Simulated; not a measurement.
# Sr6Ga2N6, BLYP: a self-consistent calculation at fixed positions

Program: an electronic-structure code (development build), plane waves with its own PAW datasets. The cell is a slab in vacuum. It was generated, and needn't be a real material.

## Input

Lengths are in Å, energies in eV and positions fractional. Keys for the starting density, mixing and convergence are left out.

```yaml
crystal:
  lattice:
    - [5.419698, 0.0, 0.0]
    - [0.095227, -7.528736, 0.0]
    - [0.0, 0.0, 13.647539]
  atoms:
    - { symbol: Sr, position: [0.766894, 0.130699, 0.222889] }
    - { symbol: Sr, position: [0.271563, 0.79406, 0.254745] }
    - { symbol: Sr, position: [0.768423, 0.594794, 0.124912] }
    - { symbol: Sr, position: [0.290766, 0.176428, 0.437079] }
    - { symbol: Sr, position: [0.781807, 0.524348, 0.391767] }
    - { symbol: Sr, position: [0.254728, 0.230288, 0.05765] }
    - { symbol: Ga, position: [0.78292, 0.927327, 0.403338] }
    - { symbol: Ga, position: [0.287489, 0.413075, 0.25118] }
    - { symbol: "N", position: [0.767894, 0.788918, 0.279547] }
    - { symbol: "N", position: [0.278179, 0.549219, 0.129453] }
    - { symbol: "N", position: [0.786186, 0.151214, 0.418988] }
    - { symbol: "N", position: [0.289136, 0.514289, 0.376321] }
    - { symbol: "N", position: [0.757476, 0.263892, 0.043421] }
    - { symbol: "N", position: [0.243367, 0.154863, 0.230464] }
kpoints:
  mp_grid: { grid: [4, 3, 1], shift: [0.5, 0.0, 0.0] }
magnetization:
  spin_polarized: false
scf:
  occupations: { method: fermi_dirac, width: 0.103 }
  lower_state_search: "off"
hamiltonian:
  pseudopotentials: { kind: paw }
  xc: blyp
basis:
  ecutwfc: 420
```

## Result

- Free energy: -31242.6812 eV per cell, -2231.6201 eV per atom (its zero depends on the PAW datasets)
- Energy extrapolated to zero smearing: -31242.5526 eV per cell
- Valence electrons: 116
- k-points at the start of the run: 6
- Spin: not polarised

Electrons near each atom are the smooth valence density's integral over a sphere (radii in Å: Sr 1.40, Ga 1.40, N 1.02). The spheres may overlap, only waves up to 11 Å⁻¹ are summed, and the values aren't ionic charges.

| Atom | Electrons |
|---|---|
| Sr 1 | 8.15 |
| Sr 2 | 8.14 |
| Sr 3 | 8.06 |
| Sr 4 | 8.05 |
| Sr 5 | 8.08 |
| Sr 6 | 8.13 |
| Ga 7 | 12.87 |
| Ga 8 | 12.85 |
| N 9 | 4.75 |
| N 10 | 4.72 |
| N 11 | 4.86 |
| N 12 | 4.74 |
| N 13 | 4.47 |
| N 14 | 4.76 |

Long-wave Fourier components of the smooth valence density, as the integral over the cell of the density times exp(-iG·r), in electrons:

| h k l | d, Å | Re | Im |
|---|---|---|---|
| 0 0 1 | 13.648 | -9.64 | -79.3 |
| 0 1 0 | 7.529 | -5.22 | -15.3 |
| 0 0 2 | 6.824 | -12.8 | 11.6 |
| 0 1 1 | 6.592 | -15.3 | -0.16 |
| 0 1 -1 | 6.592 | -7.12 | -12.2 |
| 1 0 0 | 5.419 | -0.28 | 0.31 |
| 0 1 2 | 5.056 | 0.66 | -0.30 |
| 0 1 -2 | 5.056 | 9.96 | -21.1 |
| 1 0 1 | 5.037 | -5.10 | -8.04 |
| 1 0 -1 | 5.037 | 2.49 | -9.96 |
| 0 0 3 | 4.549 | 2.34 | -16.1 |
| 1 1 0 | 4.425 | -9.50 | 17.1 |
| 1 -1 0 | 4.372 | 18.1 | 12.9 |
| 1 0 2 | 4.244 | -8.24 | 14.6 |

This state isn't known to be the ground state.
